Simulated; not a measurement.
# PLiS4Ag, r2SCAN: a self-consistent calculation at fixed positions

Program: an electronic-structure code (development build), plane waves with its own PAW datasets. The cell is a known structure type with other elements put in, at an estimated volume. It was generated, and needn't be a real material.

## Input

Lengths are in Å, energies in eV and positions fractional. Keys for the starting density, mixing and convergence are left out.

```yaml
crystal:
  lattice:
    - [0.0, 5.817907, 0.0]
    - [5.817907, 0.0, 0.0]
    - [2.908953, 2.908953, -4.519068]
  atoms:
    - { symbol: P, position: [0.75, 0.25, 0.5] }
    - { symbol: Li, position: [0.5, 0.5, 0.0] }
    - { symbol: S, position: [0.412, 0.9223, 0.7304] }
    - { symbol: S, position: [0.0777, 0.1424, 0.2696] }
    - { symbol: S, position: [0.8576, 0.3473, 0.7304] }
    - { symbol: S, position: [0.6527, 0.588, 0.2696] }
    - { symbol: Ag, position: [0.0, 0.0, 0.0] }
kpoints:
  mp_grid: { grid: [4, 4, 4], shift: [0.0, 0.0, 0.5] }
magnetization:
  spin_polarized: false
scf:
  occupations: { method: methfessel_paxton, width: 0.0241 }
  lower_state_search: "off"
hamiltonian:
  pseudopotentials: { kind: paw }
  xc: r2scan
basis:
  ecutwfc: 500
```

## Result

- Free energy: -12194.4554 eV per cell, -1742.0651 eV per atom (its zero depends on the PAW datasets)
- Energy extrapolated to zero smearing: -12194.4553 eV per cell
- Valence electrons: 51
- k-points at the start of the run: 12
- Spin: not polarised

Electrons near each atom are the smooth valence density's integral over a sphere (radii in Å: P 1.39, Li 1.40, S 1.32, Ag 1.40). The spheres may overlap, only waves up to 11 Å⁻¹ are summed, and the values aren't ionic charges.

| Atom | Electrons |
|---|---|
| P 1 | 5.43 |
| Li 2 | 2.82 |
| S 3 | 5.47 |
| S 4 | 5.47 |
| S 5 | 5.47 |
| S 6 | 5.47 |
| Ag 7 | 18.31 |

Long-wave Fourier components of the smooth valence density, as its integral over the cell times exp(-iG·r), in electrons:

| h k l | d, Å | Re | Im |
|---|---|---|---|
| 0 1 1 | 4.892 | 14.0 | 5.84 |
| 1 0 1 | 4.892 | 14.0 | -5.84 |
| 0 1 0 | 4.892 | 14.0 | -5.84 |
| 1 0 0 | 4.892 | 14.0 | 5.84 |
| 0 0 1 | 4.519 | 12.7 | 0.00 |
| 1 1 1 | 4.114 | 13.9 | 0.00 |
| 1 -1 0 | 4.114 | 13.9 | 0.00 |
| 1 1 0 | 3.042 | 16.3 | -10.1 |
| 1 1 2 | 3.042 | 16.3 | 10.1 |
| 1 -1 1 | 3.042 | 16.3 | -10.1 |
| 1 -1 -1 | 3.042 | 16.3 | 10.1 |
| 0 2 1 | 2.909 | 6.64 | 0.00 |
| 2 0 1 | 2.909 | 6.64 | 0.00 |
| 0 1 2 | 2.675 | 9.53 | -0.10 |

This state isn't known to be the ground state.
